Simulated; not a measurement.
# FeO3La, PBE: a self-consistent calculation at fixed positions

Program: an electronic-structure code (development build), plane waves with its own PAW datasets. The cell is strained, with displaced atoms. It was generated, and needn't be a real material.

## Input

Lengths are in Å, energies in eV and positions fractional. Keys for the starting density, mixing and convergence are left out.

```yaml
crystal:
  lattice:
    - [3.88218, 0.002529, -0.001723]
    - [0.002529, 3.830428, 0.077344]
    - [-0.001723, 0.077344, 3.828052]
  atoms:
    - { symbol: Fe, position: [0.547063, 0.484272, 0.502875] }
    - { symbol: O, position: [0.527777, 0.494112, 0.958659] }
    - { symbol: O, position: [0.991448, 0.458859, 0.541342] }
    - { symbol: O, position: [0.474692, 0.992316, 0.486884] }
    - { symbol: La, position: [0.962791, 0.03905, 0.95179] }
kpoints:
  mp_grid: { grid: [5, 5, 5], shift: [0.5, 0.5, 0.5] }
magnetization:
  spin_polarized: false
scf:
  occupations: { method: fermi_dirac }
  lower_state_search: "off"
hamiltonian:
  pseudopotentials: { kind: paw }
  xc: pbe
basis:
  ecutwfc: 420
```

## Result

- Free energy: -12435.7991 eV per cell, -2487.1598 eV per atom (its zero depends on the PAW datasets)
- Energy extrapolated to zero smearing: -12435.7171 eV per cell
- Valence electrons: 45
- k-points at the start of the run: 63
- Spin: not polarised

Electrons near each atom are the smooth valence density's integral over a sphere (radii in Å: Fe 1.40, O 0.95, La 1.40). The spheres may overlap, only waves up to 11 Å⁻¹ are summed, and the values aren't ionic charges.

| Atom | Electrons |
|---|---|
| Fe 1 | 17.33 |
| O 2 | 5.76 |
| O 3 | 5.80 |
| O 4 | 5.69 |
| La 5 | 8.30 |

Long-wave Fourier components of the smooth valence density, as the integral over the cell of the density times exp(-iG·r), in electrons:

| h k l | d, Å | Re | Im |
|---|---|---|---|
| 1 0 0 | 3.882 | -11.6 | 5.44 |
| 0 1 0 | 3.828 | -12.0 | -3.90 |
| 0 0 1 | 3.826 | -12.3 | 4.14 |
| 0 1 1 | 2.762 | 10.2 | -0.74 |
| 1 1 0 | 2.728 | 9.94 | -4.92 |
| 1 0 -1 | 2.726 | 10.0 | -2.40 |
| 1 -1 0 | 2.724 | 8.66 | -3.07 |
| 1 0 1 | 2.724 | 8.84 | -0.07 |
| 0 1 -1 | 2.653 | 8.62 | 2.68 |
| 1 1 1 | 2.251 | 3.30 | 4.29 |
| 1 -1 -1 | 2.250 | 3.59 | 2.54 |
| 1 1 -1 | 2.192 | 2.27 | 2.00 |
| 1 -1 1 | 2.189 | 2.84 | 4.34 |
| 2 0 0 | 1.941 | 16.2 | -3.77 |

This state isn't known to be the ground state. Spin polarisation was switched off, and a magnetic state may lie much lower.
